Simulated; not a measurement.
# Pd2Dy, PBE: a self-consistent calculation at fixed positions

Program: an electronic-structure code (development build), plane waves with its own PAW datasets. The cell matches entry 1542024 of the Crystallography Open Database, at 1.013 times its volume per atom.

## Input

Lengths are in Å, energies in eV and positions fractional. Keys for the starting density, mixing and convergence are left out.

```yaml
crystal:
  lattice:
    - [-2.02946905, 2.02946905, 4.94262576]
    - [2.02946905, -2.02946905, 4.94262576]
    - [2.02946905, 2.02946905, -4.94262576]
  atoms:
    - { symbol: Pd, position: [0.75, 0.25, 0.5] }
    - { symbol: Pd, position: [0.25, 0.75, 0.5] }
    - { symbol: Dy, position: [0.0, 0.0, 0.0] }
kpoints:
  mp_grid: { grid: [5, 5, 6], shift: [0.0, 0.0, 0.5] }
magnetization:
  spin_polarized: true
scf:
  occupations: { method: fermi_dirac }
hamiltonian:
  pseudopotentials: { kind: paw }
  xc: pbe
basis:
  ecutwfc: 420
```

## Result

- Free energy: -24552.1345 eV per cell, -8184.0448 eV per atom (its zero depends on the PAW datasets)
- Energy extrapolated to zero smearing: -24552.0379 eV per cell
- Valence electrons: 56
- k-points at the start of the run: 45
- Spin: collinear
- Total spin moment of the cell: about 4.7 μB

Electrons near each atom are the smooth valence density's integral over a sphere (radii in Å: Pd 1.40, Dy 1.40). The spheres may overlap, only waves up to 11 Å⁻¹ are summed, and the values aren't ionic charges. The spin moments are the program's own, from other spheres that don't overlap.

| Atom | Electrons | Spin moment, μB |
|---|---|---|
| Pd 1 | 17.12 | 0.00 |
| Pd 2 | 17.12 | 0.00 |
| Dy 3 | 17.65 | 4.58 |

Long-wave Fourier components of the smooth valence density, as its integral over the cell times exp(-iG·r), in electrons:

| h k l | d, Å | Re | Im |
|---|---|---|---|
| 1 1 -1 | 4.943 | -14.3 | 0.00 |
| 0 1 0 | 3.755 | 14.4 | 0.00 |
| 0 1 -1 | 3.755 | 14.4 | 0.00 |
| 1 0 0 | 3.755 | 14.4 | 0.00 |
| 1 0 -1 | 3.755 | 14.4 | 0.00 |
| 0 0 1 | 2.870 | -10.1 | 0.00 |
| 1 -1 0 | 2.870 | -10.1 | 0.00 |
| 1 2 -2 | 2.558 | 11.1 | 0.00 |
| 1 2 -1 | 2.558 | 11.1 | 0.00 |
| 2 1 -2 | 2.558 | 11.1 | 0.00 |
| 2 1 -1 | 2.558 | 11.1 | 0.00 |
| 0 2 -1 | 2.482 | 30.4 | 0.00 |
| 1 1 0 | 2.482 | 30.4 | 0.00 |
| 1 1 -2 | 2.482 | 30.4 | 0.00 |

This state isn't known to be the ground state. An open f shell has many self-consistent states, and a run often ends in a higher one.
